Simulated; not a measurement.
# Ca2O2, a composed functional: a self-consistent calculation at fixed positions

Program: an electronic-structure code (development build), plane waves with its own PAW datasets. The cell is strained, with displaced atoms. It was generated, and needn't be a real material.

## Input

Lengths are in Å, energies in eV and positions fractional. Keys for the starting density, mixing and convergence are left out.

```yaml
crystal:
  lattice:
    - [-2.461528, 5.052164, 2.659775]
    - [2.382954, 0.00443, 2.57234]
    - [2.381828, 2.483453, 0.005557]
  atoms:
    - { symbol: Ca, position: [0.007235, 0.9898, 0.012984] }
    - { symbol: Ca, position: [0.490171, 0.50598, 0.023948] }
    - { symbol: O, position: [0.259099, 0.72715, 0.49754] }
    - { symbol: O, position: [0.757525, 0.25816, 0.507062] }
kpoints:
  mp_grid: { grid: [2, 4, 4], shift: [0, 0, 0] }
magnetization:
  spin_polarized: false
scf:
  occupations: { method: gaussian, width: 0.0331 }
hamiltonian:
  pseudopotentials: { kind: paw }
  xc:
    exchange: pbe
    correlation: pbe
    exx: { coeff: 0.132, omega: 0.213 }
basis:
  ecutwfc: 420
```

## Result

The hybrid ran on the mesh above. Its free energy and density were then corrected to a 3×6×6 mesh, by adding the change that a PBE run showed between the two meshes.

- Free energy: -4775.6560 eV per cell, -1193.9140 eV per atom (its zero depends on the PAW datasets)
- Valence electrons: 32
- k-points at the start of the run: 20
- Spin: not polarised

Electrons near each atom are the smooth valence density's integral over a sphere (radii in Å: Ca 1.40, O 0.95). The spheres may overlap, only waves up to 11 Å⁻¹ are summed, and the values aren't ionic charges.

| Atom | Electrons |
|---|---|
| Ca 1 | 8.49 |
| Ca 2 | 8.54 |
| O 3 | 5.65 |
| O 4 | 5.61 |

Long-wave Fourier components of the smooth valence density, as its integral over the cell times exp(-iG·r), in electrons:

| h k l | d, Å | Re | Im |
|---|---|---|---|
| 1 0 0 | 5.861 | -0.05 | -0.84 |
| 0 1 0 | 3.067 | -0.94 | 0.55 |
| 1 0 1 | 2.991 | -0.26 | -0.19 |
| 2 0 0 | 2.930 | 1.97 | 1.13 |
| 0 1 1 | 2.907 | 1.25 | 0.95 |
| 1 1 1 | 2.868 | 1.97 | -0.85 |
| 1 -1 0 | 2.865 | 1.98 | 0.82 |
| 0 0 1 | 2.862 | 1.87 | -1.13 |
| 1 1 0 | 2.591 | 18.1 | 0.16 |
| 2 0 1 | 2.503 | 17.4 | -1.90 |
| 1 -1 -1 | 2.402 | 16.5 | 0.34 |
| 2 1 1 | 2.337 | -0.88 | -0.12 |
| 1 0 -1 | 2.290 | 0.34 | -0.75 |
| 2 -1 0 | 2.261 | 0.75 | -1.44 |

This state isn't known to be the ground state.
